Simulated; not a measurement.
# SbNi8Li3, a composed functional: a self-consistent calculation at fixed positions

Program: an electronic-structure code (development build), plane waves with its own PAW datasets. The cell is a known structure type with other elements put in, then strained and with its atoms displaced. It was generated, and needn't be a real material.

## Input

Lengths are in Å, energies in eV and positions fractional. Keys for the starting density, mixing and convergence are left out.

```yaml
crystal:
  lattice:
    - [2.860808, 4.831399, 0.009201]
    - [2.730817, -4.756273, -0.016917]
    - [1.882595, 0.011054, -5.07369]
  atoms:
    - { symbol: Sb, position: [0.00092, 0.996685, 0.986734] }
    - { symbol: Ni, position: [0.349317, 0.658443, 0.00471] }
    - { symbol: Ni, position: [0.683424, 0.345335, 0.964459] }
    - { symbol: Li, position: [0.168298, 0.817958, 0.488559] }
    - { symbol: Li, position: [0.801486, 0.144648, 0.527038] }
    - { symbol: Li, position: [0.499667, 0.495208, 0.506861] }
    - { symbol: Ni, position: [0.759464, 0.77433, 0.783694] }
    - { symbol: Ni, position: [0.233484, 0.190348, 0.266819] }
    - { symbol: Ni, position: [0.413769, 0.111532, 0.694404] }
    - { symbol: Ni, position: [0.897967, 0.603725, 0.268659] }
    - { symbol: Ni, position: [0.626881, 0.916728, 0.200278] }
    - { symbol: Ni, position: [0.077287, 0.428301, 0.760129] }
kpoints:
  mp_grid: { grid: [4, 4, 4], shift: [0.5, 0.0, 0.0] }
magnetization:
  spin_polarized: false
scf:
  occupations: { method: methfessel_paxton, width: 0.2041 }
  lower_state_search: "off"
hamiltonian:
  pseudopotentials: { kind: paw }
  xc: { exchange: { pbe: 0.17, rpbe: 0.83 }, correlation: pbesol }
basis:
  ecutwfc: 420
```

## Result

- Free energy: -53897.5864 eV per cell, -4491.4655 eV per atom (its zero depends on the PAW datasets)
- Energy extrapolated to zero smearing: -53897.5911 eV per cell
- Valence electrons: 168
- k-points at the start of the run: 32
- Spin: not polarised

Electrons near each atom are the smooth valence density's integral over a sphere (radii in Å: Sb 1.40, Ni 1.38, Li 1.40). The spheres may overlap, only waves up to 11 Å⁻¹ are summed, and the values aren't ionic charges.

| Atom | Electrons |
|---|---|
| Sb 1 | 14.84 |
| Ni 2 | 18.09 |
| Ni 3 | 18.13 |
| Li 4 | 4.09 |
| Li 5 | 3.58 |
| Li 6 | 4.01 |
| Ni 7 | 18.62 |
| Ni 8 | 17.88 |
| Ni 9 | 17.91 |
| Ni 10 | 17.96 |
| Ni 11 | 18.40 |
| Ni 12 | 18.13 |

Long-wave Fourier components of the smooth valence density, as its integral over the cell times exp(-iG·r), in electrons:

| h k l | d, Å | Re | Im |
|---|---|---|---|
| 0 0 1 | 5.071 | 37.0 | 4.06 |
| 1 -1 0 | 4.793 | 5.67 | -4.01 |
| 1 0 0 | 4.650 | 0.18 | 7.07 |
| 0 1 0 | 4.545 | 1.34 | 2.00 |
| 1 0 1 | 4.114 | -2.98 | 8.67 |
| 0 1 1 | 4.056 | 1.73 | 2.18 |
| 1 -1 -1 | 3.493 | 1.14 | 19.6 |
| 1 -1 1 | 3.474 | -2.24 | 7.27 |
| 1 0 -1 | 2.999 | -3.60 | 11.0 |
| 0 1 -1 | 2.964 | -11.9 | 14.9 |
| 2 -1 0 | 2.761 | 19.0 | -2.96 |
| 1 1 1 | 2.752 | 21.1 | 0.23 |
| 1 -2 0 | 2.695 | 45.1 | -4.33 |
| 2 -1 1 | 2.631 | -35.0 | -4.40 |

This state isn't known to be the ground state.
